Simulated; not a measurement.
# N2Nb2Cr2, PBE: a self-consistent calculation at fixed positions

Program: an electronic-structure code (development build), plane waves with its own PAW datasets. The cell is disordered. It was generated, and needn't be a real material.

## Input

Lengths are in Å, energies in eV and positions fractional. Keys for the starting density, mixing and convergence are left out.

```yaml
crystal:
  lattice:
    - [4.493075, 0.651271, -0.050969]
    - [0.39742, 4.181288, -0.348068]
    - [-0.125108, 0.47751, 4.090693]
  atoms:
    - { symbol: "N", position: [0.26559, 0.236366, 0.802896] }
    - { symbol: "N", position: [0.284268, 0.706633, 0.791127] }
    - { symbol: Nb, position: [0.787097, 0.726936, 0.684262] }
    - { symbol: Nb, position: [0.881346, 0.194094, 0.097454] }
    - { symbol: Cr, position: [0.265753, 0.467403, 0.368945] }
    - { symbol: Cr, position: [0.448827, 0.91861, 0.172035] }
kpoints:
  mp_grid: { grid: [4, 5, 5], shift: [0.0, 0.0, 0.5] }
magnetization:
  spin_polarized: false
scf:
  occupations: { method: fermi_dirac }
  lower_state_search: "off"
hamiltonian:
  pseudopotentials: { kind: paw }
  xc: pbe
basis:
  ecutwfc: 420
```

## Result

- Free energy: -16623.6382 eV per cell, -2770.6064 eV per atom (its zero depends on the PAW datasets)
- Energy extrapolated to zero smearing: -16623.5405 eV per cell
- Valence electrons: 64
- k-points at the start of the run: 51
- Spin: not polarised

Electrons near each atom are the smooth valence density's integral over a sphere (radii in Å: N 1.02, Nb 1.40, Cr 1.40). The spheres may overlap, only waves up to 11 Å⁻¹ are summed, and the values aren't ionic charges.

| Atom | Electrons |
|---|---|
| N 1 | 4.74 |
| N 2 | 4.75 |
| Nb 3 | 11.54 |
| Nb 4 | 11.58 |
| Cr 5 | 13.90 |
| Cr 6 | 14.19 |

Long-wave Fourier components of the smooth valence density, as the integral over the cell of the density times exp(-iG·r), in electrons:

| h k l | d, Å | Re | Im |
|---|---|---|---|
| 1 0 0 | 4.409 | -4.22 | -7.57 |
| 0 0 1 | 4.116 | 3.72 | -7.36 |
| 0 1 0 | 4.092 | -0.07 | 3.50 |
| 1 1 0 | 3.433 | -8.84 | -0.08 |
| 1 0 -1 | 3.059 | 6.34 | -1.93 |
| 1 0 1 | 2.961 | -6.98 | 10.3 |
| 0 1 1 | 2.957 | 5.24 | -7.87 |
| 0 1 -1 | 2.850 | 18.5 | -1.17 |
| 1 -1 0 | 2.697 | -2.30 | 14.1 |
| 1 1 1 | 2.644 | 2.64 | -13.5 |
| 1 1 -1 | 2.629 | 5.71 | -8.74 |
| 1 -1 -1 | 2.303 | -18.2 | -9.93 |
| 1 -1 1 | 2.211 | 1.81 | 9.78 |
| 2 0 0 | 2.205 | -9.38 | 13.6 |

This state isn't known to be the ground state. Spin polarisation was switched off, and a magnetic state may lie much lower.
